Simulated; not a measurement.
# Pb2Nb6, a composed functional: a self-consistent calculation at fixed positions

Program: an electronic-structure code (development build), plane waves with its own PAW datasets. The cell is strained, with displaced atoms. It was generated, and needn't be a real material.

## Input

Lengths are in Å, energies in eV and positions fractional. Keys for the starting density, mixing and convergence are left out.

```yaml
crystal:
  lattice:
    - [5.497621, -0.095747, -0.121623]
    - [-0.095747, 5.499489, -0.050227]
    - [-0.121623, -0.050227, 5.193341]
  atoms:
    - { symbol: Pb, position: [0.002736, 0.004166, 0.007462] }
    - { symbol: Pb, position: [0.480514, 0.493488, 0.506403] }
    - { symbol: Nb, position: [0.256284, 0.999402, 0.50537] }
    - { symbol: Nb, position: [0.518203, 0.761276, 0.026059] }
    - { symbol: Nb, position: [0.755398, 0.999289, 0.508957] }
    - { symbol: Nb, position: [0.483529, 0.251148, 0.013538] }
    - { symbol: Nb, position: [0.001087, 0.511866, 0.759298] }
    - { symbol: Nb, position: [0.016864, 0.51199, 0.261046] }
kpoints:
  mp_grid: { grid: [4, 4, 4], shift: [0.5, 0.5, 0.0] }
magnetization:
  spin_polarized: false
scf:
  occupations: { method: methfessel_paxton, width: 0.0217 }
  lower_state_search: "off"
hamiltonian:
  pseudopotentials: { kind: paw }
  xc: { exchange: r2scan, correlation: pbe }
basis:
  ecutwfc: 500
```

## Result

- Free energy: -51215.5874 eV per cell, -6401.9484 eV per atom (its zero depends on the PAW datasets)
- Energy extrapolated to zero smearing: -51215.5876 eV per cell
- Valence electrons: 106
- k-points at the start of the run: 32
- Spin: not polarised

Electrons near each atom are the smooth valence density's integral over a sphere (radii in Å: Pb 1.40, Nb 1.40). The spheres may overlap, only waves up to 11 Å⁻¹ are summed, and the values aren't ionic charges.

| Atom | Electrons |
|---|---|
| Pb 1 | 12.38 |
| Pb 2 | 12.38 |
| Nb 3 | 11.33 |
| Nb 4 | 11.31 |
| Nb 5 | 11.30 |
| Nb 6 | 11.31 |
| Nb 7 | 11.37 |
| Nb 8 | 11.41 |

Long-wave Fourier components of the smooth valence density, as its integral over the cell times exp(-iG·r), in electrons:

| h k l | d, Å | Re | Im |
|---|---|---|---|
| 0 1 0 | 5.496 | 0.77 | 0.89 |
| 1 0 0 | 5.491 | 0.06 | -2.66 |
| 0 0 1 | 5.189 | -0.28 | -1.71 |
| 1 -1 0 | 3.955 | 2.83 | 0.58 |
| 1 0 -1 | 3.861 | 2.55 | -0.24 |
| 1 1 0 | 3.817 | -0.94 | 3.47 |
| 0 1 -1 | 3.811 | 1.43 | 0.09 |
| 0 1 1 | 3.736 | 2.78 | -0.19 |
| 1 0 1 | 3.687 | 0.71 | 2.43 |
| 1 -1 -1 | 3.174 | 0.14 | -0.49 |
| 1 1 -1 | 3.144 | -1.73 | -1.65 |
| 1 -1 1 | 3.118 | 2.32 | -0.78 |
| 1 1 1 | 3.010 | -1.78 | -1.33 |
| 0 2 0 | 2.748 | 25.8 | -0.58 |

This state isn't known to be the ground state.
